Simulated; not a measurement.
# Ca2Mg4Sb4, a composed functional: a self-consistent calculation at fixed positions

Program: an electronic-structure code (development build), plane waves with its own PAW datasets. The cell is strained, with displaced atoms. It was generated, and needn't be a real material.

## Input

Lengths are in Å, energies in eV and positions fractional. Keys for the starting density, mixing and convergence are left out.

```yaml
crystal:
  lattice:
    - [7.234588, 4.123537, -0.006031]
    - [-2.435846, 4.165654, 0.006333]
    - [4.825162, -0.014969, 7.837353]
  atoms:
    - { symbol: Ca, position: [0.000161, 0.974117, 0.999992] }
    - { symbol: Ca, position: [0.497466, 0.513994, 0.016584] }
    - { symbol: Mg, position: [0.323563, 0.332403, 0.651721] }
    - { symbol: Mg, position: [0.870488, 0.808713, 0.632658] }
    - { symbol: Mg, position: [0.135914, 0.227055, 0.38143] }
    - { symbol: Mg, position: [0.669741, 0.690337, 0.334012] }
    - { symbol: Sb, position: [0.020037, 0.568951, 0.233735] }
    - { symbol: Sb, position: [0.550656, 0.139613, 0.237973] }
    - { symbol: Sb, position: [0.448463, 0.87117, 0.75406] }
    - { symbol: Sb, position: [0.971401, 0.360341, 0.76408] }
kpoints:
  mp_grid: { grid: [3, 4, 3], shift: [0.5, 0.0, 0.5] }
magnetization:
  spin_polarized: false
scf:
  occupations: { method: fermi_dirac }
  lower_state_search: "off"
hamiltonian:
  pseudopotentials: { kind: paw }
  xc: { exchange: slater, correlation: lyp }
basis:
  ecutwfc: 420
```

## Result

- Free energy: -36166.0028 eV per cell, -3616.6003 eV per atom (its zero depends on the PAW datasets)
- Energy extrapolated to zero smearing: -36165.9999 eV per cell
- Valence electrons: 120
- k-points at the start of the run: 19
- Spin: not polarised

Electrons near each atom are the smooth valence density's integral over a sphere (radii in Å: Ca 1.40, Mg 1.40, Sb 1.40). The spheres may overlap, only waves up to 11 Å⁻¹ are summed, and the values aren't ionic charges.

| Atom | Electrons |
|---|---|
| Ca 1 | 8.38 |
| Ca 2 | 8.31 |
| Mg 3 | 8.90 |
| Mg 4 | 8.76 |
| Mg 5 | 8.79 |
| Mg 6 | 8.90 |
| Sb 7 | 13.22 |
| Sb 8 | 13.20 |
| Sb 9 | 13.14 |
| Sb 10 | 13.24 |

Long-wave Fourier components of the smooth valence density, as the integral over the cell of the density times exp(-iG·r), in electrons:

| h k l | d, Å | Re | Im |
|---|---|---|---|
| 0 0 1 | 7.843 | -1.38 | -0.72 |
| 1 0 0 | 7.359 | 4.79 | 0.06 |
| 1 0 1 | 7.351 | 5.75 | 3.21 |
| 0 1 0 | 4.615 | -5.55 | -2.79 |
| 0 1 -1 | 4.609 | 2.39 | -3.01 |
| 1 0 -1 | 4.431 | -9.90 | -0.38 |
| 1 0 2 | 4.425 | 1.51 | -0.76 |
| 1 -1 1 | 4.195 | -23.6 | -0.84 |
| 2 0 1 | 4.163 | -19.5 | -0.89 |
| 1 1 0 | 4.155 | -28.2 | -1.31 |
| 0 0 2 | 3.922 | -36.0 | -3.36 |
| 1 -1 0 | 3.704 | 5.57 | 5.16 |
| 1 -1 2 | 3.695 | 31.5 | -4.44 |
| 2 0 0 | 3.680 | 39.1 | 1.02 |

This state isn't known to be the ground state.
